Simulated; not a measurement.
# Pb4O2F2Br2, a composed functional: a self-consistent calculation at fixed positions

Program: an electronic-structure code (development build), plane waves with its own PAW datasets. The cell is a known structure type with other elements put in, then strained and with its atoms displaced. It was generated, and needn't be a real material.

## Input

Lengths are in Å, energies in eV and positions fractional. Keys for the starting density, mixing and convergence are left out.

```yaml
crystal:
  lattice:
    - [-5.895884, 0.084651, -0.028195]
    - [0.084651, -5.800302, -0.01775]
    - [-0.01142, 2.919608, 6.411252]
  atoms:
    - { symbol: Pb, position: [0.80279, 0.888961, 0.234771] }
    - { symbol: Pb, position: [0.180216, 0.336862, 0.284102] }
    - { symbol: Pb, position: [0.771535, 0.614802, 0.699992] }
    - { symbol: Pb, position: [0.238123, 0.093439, 0.707103] }
    - { symbol: O, position: [0.975073, 0.279045, 0.511888] }
    - { symbol: O, position: [0.006427, 0.769701, 0.492188] }
    - { symbol: F, position: [0.497709, 0.274382, 0.482011] }
    - { symbol: F, position: [0.476537, 0.741855, 0.540363] }
    - { symbol: Br, position: [0.767538, 0.244653, 0.97239] }
    - { symbol: Br, position: [0.222867, 0.710424, 0.032948] }
kpoints:
  mp_grid: { grid: [3, 4, 3], shift: [0.0, 0.5, 0.0] }
magnetization:
  spin_polarized: false
scf:
  occupations: { method: gaussian, width: 0.027 }
  lower_state_search: "off"
hamiltonian:
  pseudopotentials: { kind: paw }
  xc: { exchange: { b88: 0.68, slater: 0.32 }, correlation: pbe }
total_charge: -2
basis:
  ecutwfc: 420
```

## Result

- Free energy: -55442.3516 eV per cell, -5544.2352 eV per atom (its zero depends on the PAW datasets)
- Energy extrapolated to zero smearing: -55442.3505 eV per cell
- Valence electrons: 98
- k-points at the start of the run: 18
- Spin: not polarised

Electrons near each atom are the smooth valence density's integral over a sphere (radii in Å: Pb 1.40, O 0.95, F 0.96, Br 1.40). The spheres may overlap, only waves up to 11 Å⁻¹ are summed, and the values aren't ionic charges.

| Atom | Electrons |
|---|---|
| Pb 1 | 11.99 |
| Pb 2 | 12.06 |
| Pb 3 | 12.02 |
| Pb 4 | 11.96 |
| O 5 | 5.64 |
| O 6 | 5.56 |
| F 7 | 6.67 |
| F 8 | 6.68 |
| Br 9 | 6.13 |
| Br 10 | 6.14 |

Long-wave Fourier components of the smooth valence density, as its integral over the cell times exp(-iG·r), in electrons:

| h k l | d, Å | Re | Im |
|---|---|---|---|
| 0 0 1 | 6.402 | -21.2 | 0.15 |
| 1 0 0 | 5.894 | 10.6 | 0.05 |
| 0 1 -1 | 5.295 | 5.55 | 3.50 |
| 0 1 0 | 5.270 | 0.85 | -1.16 |
| 1 0 -1 | 4.357 | 2.66 | 9.01 |
| 1 0 1 | 4.315 | 0.98 | -3.29 |
| 1 -1 0 | 3.989 | 15.3 | -1.76 |
| 1 -1 1 | 3.983 | 13.5 | 1.58 |
| 1 1 -1 | 3.896 | -16.3 | 4.48 |
| 1 1 0 | 3.870 | -13.4 | -3.07 |
| 0 1 -2 | 3.448 | -15.7 | 2.55 |
| 0 1 1 | 3.427 | -0.28 | 0.13 |
| 0 0 2 | 3.201 | -2.58 | -8.86 |
| 1 -1 -1 | 2.995 | -26.4 | 5.75 |

This state isn't known to be the ground state.
